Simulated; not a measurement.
# AgOW2B4, PBE +U: a self-consistent calculation at fixed positions

Program: an electronic-structure code (development build), plane waves with its own PAW datasets. The cell is a stack of two films. It was generated, and needn't be a real material.

## Input

Lengths are in Å, energies in eV and positions fractional. Keys for the starting density, mixing and convergence are left out.

```yaml
crystal:
  lattice:
    - [3.214923, 0.007177, -0.002494]
    - [0.00721, 3.230612, -0.004726]
    - [-0.00615, -0.011603, 7.945474]
  atoms:
    - { symbol: Ag, position: [0.591838, 0.348881, 0.16839], spin: 0.0 }
    - { symbol: O, position: [0.145458, 0.838142, 0.164883], spin: 0.0 }
    - { symbol: W, position: [0.633923, 0.891593, 0.638762], spin: 1.0 }
    - { symbol: W, position: [0.131556, 0.894151, 0.928922], spin: 1.0 }
    - { symbol: B, position: [0.095573, 0.415599, 0.533429], spin: 0.0 }
    - { symbol: B, position: [0.598265, 0.384295, 0.824152], spin: 0.0 }
    - { symbol: B, position: [0.624245, 0.411481, 0.433235], spin: 0.0 }
    - { symbol: B, position: [0.025294, 0.37596, 0.731027], spin: 0.0 }
kpoints:
  mp_grid: { grid: [6, 6, 3], shift: [0.0, 0.5, 0.5] }
magnetization:
  spin_polarized: true
scf:
  occupations: { method: cold, width: 0.0509 }
  lower_state_search: "off"
hamiltonian:
  pseudopotentials: { kind: paw }
  xc: pbe
  hubbard:
    projectors: all-electron-ortho-atomic
    sites: [{ species: W, l: d, u_eff: 1.36 }]
basis:
  ecutwfc: 420
```

## Result

- Free energy: -29543.6467 eV per cell, -3692.9558 eV per atom (its zero depends on the PAW datasets)
- Energy extrapolated to zero smearing: -29543.6467 eV per cell
- Valence electrons: 65
- k-points at the start of the run: 54
- Spin: collinear
- Total spin moment of the cell: about 0.1 μB

Electrons near each atom are the smooth valence density's integral over a sphere (radii in Å: Ag 1.40, O 0.95, W 1.40, B 1.15). The spheres may overlap, only waves up to 11 Å⁻¹ are summed, and the values aren't ionic charges. The spin moments are the program's own, from other spheres that don't overlap.

| Atom | Electrons | Spin moment, μB |
|---|---|---|
| Ag 1 | 18.33 | 0.01 |
| O 2 | 5.71 | 0.01 |
| W 3 | 13.06 | 0.00 |
| W 4 | 12.96 | 0.04 |
| B 5 | 3.44 | 0.00 |
| B 6 | 3.57 | 0.00 |
| B 7 | 3.09 | 0.00 |
| B 8 | 3.99 | 0.00 |

Long-wave Fourier components of the smooth valence density, as its integral over the cell times exp(-iG·r), in electrons:

| h k l | d, Å | Re | Im |
|---|---|---|---|
| 0 0 1 | 7.945 | 10.6 | -0.83 |
| 0 0 2 | 3.973 | -5.86 | -17.1 |
| 0 1 0 | 3.231 | 2.20 | -0.71 |
| 1 0 0 | 3.215 | -7.67 | 4.63 |
| 0 1 -1 | 2.996 | 10.5 | -10.5 |
| 0 1 1 | 2.990 | -8.47 | 8.50 |
| 1 0 -1 | 2.982 | 1.63 | -12.7 |
| 1 0 1 | 2.979 | 3.85 | -0.18 |
| 0 0 3 | 2.648 | -10.6 | 7.74 |
| 0 1 -2 | 2.510 | 7.51 | 2.73 |
| 0 1 2 | 2.503 | 0.75 | 7.03 |
| 1 0 -2 | 2.501 | -2.35 | -16.0 |
| 1 0 2 | 2.497 | 15.2 | 5.49 |
| 1 1 0 | 2.284 | 12.7 | 3.37 |

This state isn't known to be the ground state.
